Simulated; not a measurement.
# Ti2Cl2O2, PBE0: a self-consistent calculation at fixed positions

Program: an electronic-structure code (development build), plane waves with its own PAW datasets. The cell matches entry 1538554 of the Crystallography Open Database, at 1.027 times its volume per atom.

## Input

Lengths are in Å, energies in eV and positions fractional. Keys for the starting density, mixing and convergence are left out.

```yaml
crystal:
  lattice:
    - [3.82337887, 0.0, 0.0]
    - [0.0, 3.40976796, 0.0]
    - [0.0, 0.0, 8.10072093]
  atoms:
    - { symbol: Ti, position: [0.0, 0.5, 0.122], spin: 1.0 }
    - { symbol: Ti, position: [0.5, 0.0, 0.878], spin: -1.0 }
    - { symbol: Cl, position: [0.0, 0.0, 0.32] }
    - { symbol: Cl, position: [0.5, 0.5, 0.68] }
    - { symbol: O, position: [0.0, 0.0, 0.935] }
    - { symbol: O, position: [0.5, 0.5, 0.065] }
kpoints:
  mp_grid: { grid: [5, 5, 3], shift: [0, 0, 0] }
magnetization:
  spin_polarized: true
scf:
  occupations: { method: fermi_dirac }
hamiltonian:
  pseudopotentials: { kind: paw }
  xc: pbe0
basis:
  ecutwfc: 420
```

## Result

- Free energy: -8304.0805 eV per cell, -1384.0134 eV per atom (its zero depends on the PAW datasets)
- Energy extrapolated to zero smearing: -8304.0805 eV per cell
- Valence electrons: 50
- k-points at the start of the run: 18
- Spin: collinear
- Total spin moment of the cell: about 0.0 μB

Electrons near each atom are the smooth valence density's integral over a sphere (radii in Å: Ti 1.40, Cl 1.28, O 0.95). The spheres may overlap, only waves up to 11 Å⁻¹ are summed, and the values aren't ionic charges. The spin moments are the program's own, from other spheres that don't overlap.

| Atom | Electrons | Spin moment, μB |
|---|---|---|
| Ti 1 | 11.23 | 0.69 |
| Ti 2 | 11.23 | -0.69 |
| Cl 3 | 6.34 | 0.01 |
| Cl 4 | 6.34 | -0.01 |
| O 5 | 5.78 | 0.03 |
| O 6 | 5.78 | -0.03 |

Long-wave Fourier components of the smooth valence density, as its integral over the cell times exp(-iG·r), in electrons:

| h k l | d, Å | Re | Im |
|---|---|---|---|
| 0 0 1 | 8.101 | 20.9 | 0.00 |
| 0 0 2 | 4.050 | 1.59 | 0.00 |
| 1 0 1 | 3.458 | 0.00 | -14.7 |
| 1 0 -1 | 3.458 | 0.00 | 14.7 |
| 0 1 1 | 3.143 | 0.00 | 7.12 |
| 0 1 -1 | 3.143 | 0.00 | -7.12 |
| 1 0 2 | 2.780 | 0.00 | -2.59 |
| 1 0 -2 | 2.780 | 0.00 | 2.59 |
| 0 0 3 | 2.700 | -0.21 | 0.00 |
| 0 1 2 | 2.608 | 0.00 | 23.0 |
| 0 1 -2 | 2.608 | 0.00 | -23.0 |
| 1 1 0 | 2.545 | 0.76 | 0.00 |
| 1 -1 0 | 2.545 | 0.76 | 0.00 |
| 1 1 1 | 2.428 | -3.62 | 0.00 |

This state isn't known to be the ground state. A hybrid can settle in a wrong state on a partly filled d or f shell, so these values are doubtful.
